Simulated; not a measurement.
# N4O4S6, PBE: a self-consistent calculation at fixed positions

Program: an electronic-structure code (development build), plane waves with its own PAW datasets. The cell is strained, with displaced atoms. It was generated, and needn't be a real material.

## Input

Lengths are in Å, energies in eV and positions fractional. Keys for the starting density, mixing and convergence are left out.

```yaml
crystal:
  lattice:
    - [-6.970758, -0.099218, 0.05545]
    - [-0.066145, -4.782255, -0.037705]
    - [-1.059274, 2.444316, 8.281525]
  atoms:
    - { symbol: "N", position: [0.878519, 0.219096, 0.32485] }
    - { symbol: "N", position: [0.619261, 0.887879, 0.676327] }
    - { symbol: "N", position: [0.11512, 0.777146, 0.664384] }
    - { symbol: "N", position: [0.37288, 0.098588, 0.323571] }
    - { symbol: O, position: [0.814652, 0.690869, 0.131007] }
    - { symbol: O, position: [0.685891, 0.561591, 0.868762] }
    - { symbol: O, position: [0.191365, 0.310281, 0.867213] }
    - { symbol: O, position: [0.315884, 0.441753, 0.139346] }
    - { symbol: S, position: [0.754923, 0.879635, 0.998322] }
    - { symbol: S, position: [0.255734, 0.117919, 0.001125] }
    - { symbol: S, position: [0.871533, 0.884514, 0.299494] }
    - { symbol: S, position: [0.638167, 0.577429, 0.688064] }
    - { symbol: S, position: [0.12548, 0.113464, 0.690331] }
    - { symbol: S, position: [0.368661, 0.431977, 0.306001] }
kpoints:
  mp_grid: { grid: [3, 4, 2], shift: [0.0, 0.0, 0.5] }
magnetization:
  spin_polarized: false
scf:
  occupations: { method: fermi_dirac }
  lower_state_search: "off"
hamiltonian:
  pseudopotentials: { kind: paw }
  xc: pbe
basis:
  ecutwfc: 420
```

## Result

- Free energy: -9202.0199 eV per cell, -657.2871 eV per atom (its zero depends on the PAW datasets)
- Energy extrapolated to zero smearing: -9202.0185 eV per cell
- Valence electrons: 80
- k-points at the start of the run: 12
- Spin: not polarised

Electrons near each atom are the smooth valence density's integral over a sphere (radii in Å: N 1.02, O 0.95, S 1.32). The spheres may overlap, only waves up to 11 Å⁻¹ are summed, and the values aren't ionic charges.

| Atom | Electrons |
|---|---|
| N 1 | 4.82 |
| N 2 | 4.88 |
| N 3 | 4.80 |
| N 4 | 4.68 |
| O 5 | 5.82 |
| O 6 | 5.76 |
| O 7 | 5.71 |
| O 8 | 5.84 |
| S 9 | 5.68 |
| S 10 | 5.53 |
| S 11 | 6.54 |
| S 12 | 6.40 |
| S 13 | 6.21 |
| S 14 | 6.44 |

Long-wave Fourier components of the smooth valence density, as its integral over the cell times exp(-iG·r), in electrons:

| h k l | d, Å | Re | Im |
|---|---|---|---|
| 0 0 1 | 8.253 | 9.60 | -0.48 |
| 1 0 0 | 6.901 | 0.30 | 0.14 |
| 1 0 1 | 5.699 | -1.06 | 0.40 |
| 1 0 -1 | 4.965 | 0.25 | 0.40 |
| 0 1 -1 | 4.612 | -0.11 | -0.08 |
| 0 1 0 | 4.572 | -0.49 | 0.67 |
| 0 0 2 | 4.127 | -14.8 | -0.70 |
| 1 1 0 | 3.935 | -13.6 | -0.07 |
| 1 -1 1 | 3.852 | 13.8 | 0.02 |
| 1 1 -1 | 3.817 | -25.7 | 1.10 |
| 1 0 2 | 3.781 | 0.39 | -0.41 |
| 1 -1 0 | 3.698 | 25.1 | -0.20 |
| 0 1 -2 | 3.638 | -12.3 | 0.40 |
| 0 1 1 | 3.579 | -12.0 | -0.20 |

This state isn't known to be the ground state.
